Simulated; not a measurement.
# IrAs6Ba, r2SCAN: a self-consistent calculation at fixed positions

Program: an electronic-structure code (development build), plane waves with its own PAW datasets. The cell is a known structure type with other elements put in, then strained and with its atoms displaced. It was generated, and needn't be a real material.

## Input

Lengths are in Å, energies in eV and positions fractional. Keys for the starting density, mixing and convergence are left out.

```yaml
crystal:
  lattice:
    - [4.290554, 2.5395, 2.800568]
    - [-4.260782, 2.526511, 2.766637]
    - [0.003637, -4.93648, 2.669681]
  atoms:
    - { symbol: Ir, position: [0.991297, 0.982598, 0.981924] }
    - { symbol: As, position: [0.239834, 0.32519, 0.934643] }
    - { symbol: As, position: [0.930414, 0.254373, 0.315651] }
    - { symbol: As, position: [0.32334, 0.934514, 0.253321] }
    - { symbol: As, position: [0.751535, 0.67697, 0.048087] }
    - { symbol: As, position: [0.067525, 0.766053, 0.677444] }
    - { symbol: As, position: [0.658423, 0.063314, 0.757679] }
    - { symbol: Ba, position: [0.493999, 0.49267, 0.497423] }
kpoints:
  mp_grid: { grid: [3, 3, 4], shift: [0.5, 0.5, 0.5] }
magnetization:
  spin_polarized: false
scf:
  occupations: { method: fermi_dirac }
  lower_state_search: "off"
hamiltonian:
  pseudopotentials: { kind: paw }
  xc: r2scan
basis:
  ecutwfc: 500
```

## Result

- Free energy: -47096.6479 eV per cell, -5887.0810 eV per atom (its zero depends on the PAW datasets)
- Energy extrapolated to zero smearing: -47096.5564 eV per cell
- Valence electrons: 117
- k-points at the start of the run: 18
- Spin: not polarised

Electrons near each atom are the smooth valence density's integral over a sphere (radii in Å: Ir 1.40, As 1.40, Ba 1.40). The spheres may overlap, only waves up to 11 Å⁻¹ are summed, and the values aren't ionic charges.

| Atom | Electrons |
|---|---|
| Ir 1 | 17.27 |
| As 2 | 14.02 |
| As 3 | 14.02 |
| As 4 | 14.05 |
| As 5 | 14.21 |
| As 6 | 14.44 |
| As 7 | 14.12 |
| Ba 8 | 7.50 |

Long-wave Fourier components of the smooth valence density, as its integral over the cell times exp(-iG·r), in electrons:

| h k l | d, Å | Re | Im |
|---|---|---|---|
| 1 0 0 | 5.578 | 19.1 | -0.07 |
| 0 1 0 | 5.532 | 20.5 | 1.39 |
| 0 0 1 | 5.448 | 21.0 | 2.54 |
| 1 0 -1 | 4.307 | 13.3 | 1.77 |
| 0 1 -1 | 4.297 | 13.1 | -1.01 |
| 1 -1 0 | 4.276 | 11.1 | -1.66 |
| 1 1 0 | 3.653 | 3.41 | 1.18 |
| 1 0 1 | 3.586 | 4.89 | 2.45 |
| 0 1 1 | 3.567 | 1.94 | 3.41 |
| 1 1 -1 | 3.441 | 26.5 | 1.83 |
| 1 -1 1 | 3.369 | 29.2 | 3.62 |
| 1 -1 -1 | 3.358 | 26.3 | -1.85 |
| 2 0 0 | 2.789 | -4.08 | -0.79 |
| 0 2 0 | 2.766 | -5.19 | 5.03 |

This state isn't known to be the ground state.
